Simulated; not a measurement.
# Pa, HSE06: a self-consistent calculation at fixed positions

Program: an electronic-structure code (development build), plane waves with its own PAW datasets. The cell matches entry 2310022 of the Crystallography Open Database, at 1.027 times its volume per atom.

## Input

Lengths are in Å, energies in eV and positions fractional. Keys for the starting density, mixing and convergence are left out.

```yaml
crystal:
  lattice:
    - [-1.980024, 1.980024, 1.633457]
    - [1.980024, -1.980024, 1.633457]
    - [1.980024, 1.980024, -1.633457]
  atoms:
    - { symbol: Pa, position: [0.0, 0.0, 0.0] }
kpoints:
  mp_grid: { grid: [4, 4, 4], shift: [0, 0, 0] }
magnetization:
  spin_polarized: false
scf:
  occupations: { method: fermi_dirac }
hamiltonian:
  pseudopotentials: { kind: paw }
  xc: hse06
basis:
  ecutwfc: 420
```

## Result

The hybrid ran on the mesh above. Its free energy and density were then corrected to a 7×7×6 mesh, by adding the change that a PBE run showed between the two meshes.

- Free energy: -13648.5368 eV per cell, -13648.5368 eV per atom (its zero depends on the PAW datasets)
- Valence electrons: 13
- k-points at the start of the run: 13
- Spin: not polarised

Electrons near each atom are the smooth valence density's integral over a sphere (radii in Å: Pa 1.40). The spheres may overlap, only waves up to 11 Å⁻¹ are summed, and the values aren't ionic charges.

| Atom | Electrons |
|---|---|
| Pa 1 | 9.86 |

Long-wave Fourier components of the smooth valence density, as its integral over the cell times exp(-iG·r), in electrons:

| h k l | d, Å | Re | Im |
|---|---|---|---|
| 0 0 1 | 2.800 | 3.96 | 0.00 |
| 1 -1 0 | 2.800 | 3.96 | 0.00 |
| 0 1 0 | 2.520 | 3.05 | 0.00 |
| 0 1 -1 | 2.520 | 3.04 | 0.00 |
| 1 0 0 | 2.520 | 3.05 | 0.00 |
| 1 0 -1 | 2.520 | 3.04 | 0.00 |
| 1 -1 1 | 1.980 | 1.46 | 0.00 |
| 1 -1 -1 | 1.980 | 1.46 | 0.00 |
| 1 1 -1 | 1.633 | 0.57 | 0.00 |
| 0 1 1 | 1.557 | 0.35 | 0.00 |
| 0 1 -2 | 1.557 | 0.36 | 0.00 |
| 1 0 1 | 1.557 | 0.35 | 0.00 |
| 1 0 -2 | 1.557 | 0.36 | 0.00 |
| 1 -2 0 | 1.557 | 0.35 | 0.00 |

This state isn't known to be the ground state.
